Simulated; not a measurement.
# Co2TbIn2, PBE: a self-consistent calculation at fixed positions

Program: an electronic-structure code (development build), plane waves with its own PAW datasets. The cell is a known structure type with other elements put in, then strained and with its atoms displaced. It was generated, and needn't be a real material.

## Input

Lengths are in Å, energies in eV and positions fractional. Keys for the starting density, mixing and convergence are left out.

```yaml
crystal:
  lattice:
    - [0.052554, 4.324712, -0.022281]
    - [4.133784, 0.052554, 0.060952]
    - [2.022973, 2.214293, -4.962508]
  atoms:
    - { symbol: Co, position: [0.751721, 0.26146, 0.485804] }
    - { symbol: Co, position: [0.232429, 0.758084, 0.491459] }
    - { symbol: Tb, position: [0.990721, 0.999487, 0.018699] }
    - { symbol: In, position: [0.34868, 0.366605, 0.258755] }
    - { symbol: In, position: [0.619087, 0.625326, 0.745481] }
kpoints:
  mp_grid: { grid: [5, 5, 4], shift: [0.0, 0.5, 0.5] }
magnetization:
  spin_polarized: false
scf:
  occupations: { method: fermi_dirac }
  lower_state_search: "off"
hamiltonian:
  pseudopotentials: { kind: paw }
  xc: pbe
basis:
  ecutwfc: 420
```

## Result

- Free energy: -31385.7042 eV per cell, -6277.1408 eV per atom (its zero depends on the PAW datasets)
- Energy extrapolated to zero smearing: -31385.2386 eV per cell
- Valence electrons: 79
- k-points at the start of the run: 50
- Spin: not polarised

Electrons near each atom are the smooth valence density's integral over a sphere (radii in Å: Co 1.39, Tb 1.40, In 1.40). The spheres may overlap, only waves up to 11 Å⁻¹ are summed, and the values aren't ionic charges.

| Atom | Electrons |
|---|---|
| Co 1 | 16.87 |
| Co 2 | 16.87 |
| Tb 3 | 16.86 |
| In 4 | 12.08 |
| In 5 | 11.98 |

Long-wave Fourier components of the smooth valence density, as its integral over the cell times exp(-iG·r), in electrons:

| h k l | d, Å | Re | Im |
|---|---|---|---|
| 0 0 1 | 4.980 | -15.8 | -3.98 |
| 1 0 1 | 3.982 | -0.72 | -2.17 |
| 1 0 0 | 3.950 | 3.41 | -0.35 |
| 0 1 0 | 3.856 | 0.85 | -0.26 |
| 0 1 1 | 3.778 | 0.70 | -1.71 |
| 1 1 1 | 3.025 | 1.49 | -0.45 |
| 1 -1 0 | 2.950 | 1.44 | -1.02 |
| 1 0 2 | 2.647 | 20.5 | -1.01 |
| 0 1 -1 | 2.626 | 21.0 | 1.55 |
| 1 0 -1 | 2.619 | 18.6 | 3.03 |
| 1 1 0 | 2.601 | 32.3 | 0.20 |
| 1 -1 1 | 2.570 | 32.8 | 3.57 |
| 1 1 2 | 2.570 | 33.0 | 1.28 |
| 0 1 2 | 2.552 | 20.0 | -2.29 |

This state isn't known to be the ground state.
